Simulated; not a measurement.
# Y6O9, a composed functional: a self-consistent calculation at fixed positions

Program: an electronic-structure code (development build), plane waves with its own PAW datasets. The cell is a known structure type with other elements put in, at an estimated volume. It was generated, and needn't be a real material.

## Input

Lengths are in Å, energies in eV and positions fractional. Keys for the starting density, mixing and convergence are left out.

```yaml
crystal:
  lattice:
    - [0.0, 3.522993, 0.0]
    - [6.989196, -1.761497, 0.0]
    - [1.523047, 0.0, -8.550342]
  atoms:
    - { symbol: "Y", position: [0.6349, 0.2698, 0.5114] }
    - { symbol: "Y", position: [0.3651, 0.7302, 0.4886] }
    - { symbol: "Y", position: [0.6901, 0.3802, 0.8616] }
    - { symbol: "Y", position: [0.3099, 0.6198, 0.1384] }
    - { symbol: "Y", position: [0.9666, 0.9332, 0.8129] }
    - { symbol: "Y", position: [0.0334, 0.0668, 0.1871] }
    - { symbol: O, position: [0.128, 0.256, 0.724] }
    - { symbol: O, position: [0.872, 0.744, 0.276] }
    - { symbol: O, position: [0.827, 0.654, 0.976] }
    - { symbol: O, position: [0.173, 0.346, 0.024] }
    - { symbol: O, position: [0.793, 0.586, 0.627] }
    - { symbol: O, position: [0.207, 0.414, 0.373] }
    - { symbol: O, position: [0.478, 0.956, 0.665] }
    - { symbol: O, position: [0.522, 0.044, 0.335] }
    - { symbol: O, position: [0.5, 0.0, 0.0] }
kpoints:
  mp_grid: { grid: [5, 3, 2], shift: [0.0, 0.5, 0.0] }
magnetization:
  spin_polarized: false
scf:
  occupations: { method: fermi_dirac }
  lower_state_search: "off"
hamiltonian:
  pseudopotentials: { kind: paw }
  xc: { exchange: r2scan, correlation: pbe }
basis:
  ecutwfc: 500
```

## Result

- Free energy: -28307.4797 eV per cell, -1887.1653 eV per atom (its zero depends on the PAW datasets)
- Energy extrapolated to zero smearing: -28307.4797 eV per cell
- Valence electrons: 120
- k-points at the start of the run: 16
- Spin: not polarised

Electrons near each atom are the smooth valence density's integral over a sphere (radii in Å: Y 1.40, O 0.95). The spheres may overlap, only waves up to 11 Å⁻¹ are summed, and the values aren't ionic charges.

| Atom | Electrons |
|---|---|
| Y 1 | 8.85 |
| Y 2 | 8.85 |
| Y 3 | 8.98 |
| Y 4 | 8.98 |
| Y 5 | 9.07 |
| Y 6 | 9.07 |
| O 7 | 5.75 |
| O 8 | 5.75 |
| O 9 | 5.82 |
| O 10 | 5.82 |
| O 11 | 5.75 |
| O 12 | 5.75 |
| O 13 | 5.80 |
| O 14 | 5.80 |
| O 15 | 5.68 |

Long-wave Fourier components of the smooth valence density, as its integral over the cell times exp(-iG·r), in electrons:

| h k l | d, Å | Re | Im |
|---|---|---|---|
| 0 0 1 | 8.550 | 2.13 | 0.00 |
| 0 1 0 | 6.881 | 1.08 | 0.00 |
| 0 1 1 | 5.889 | 7.52 | 0.00 |
| 0 1 -1 | 4.953 | -5.66 | 0.00 |
| 0 0 2 | 4.275 | 1.68 | 0.00 |
| 0 1 2 | 3.956 | -8.33 | 0.00 |
| 0 2 0 | 3.440 | 1.87 | 0.00 |
| 1 0 0 | 3.413 | -1.23 | 0.00 |
| 1 -1 0 | 3.413 | -1.23 | 0.00 |
| 0 2 1 | 3.405 | -4.58 | 0.00 |
| 0 1 -2 | 3.376 | -17.0 | 0.00 |
| 1 -1 -1 | 3.218 | -0.07 | 0.00 |
| 1 0 1 | 3.218 | -0.07 | 0.00 |
| 1 0 -1 | 3.123 | 20.9 | 0.00 |

This state isn't known to be the ground state.
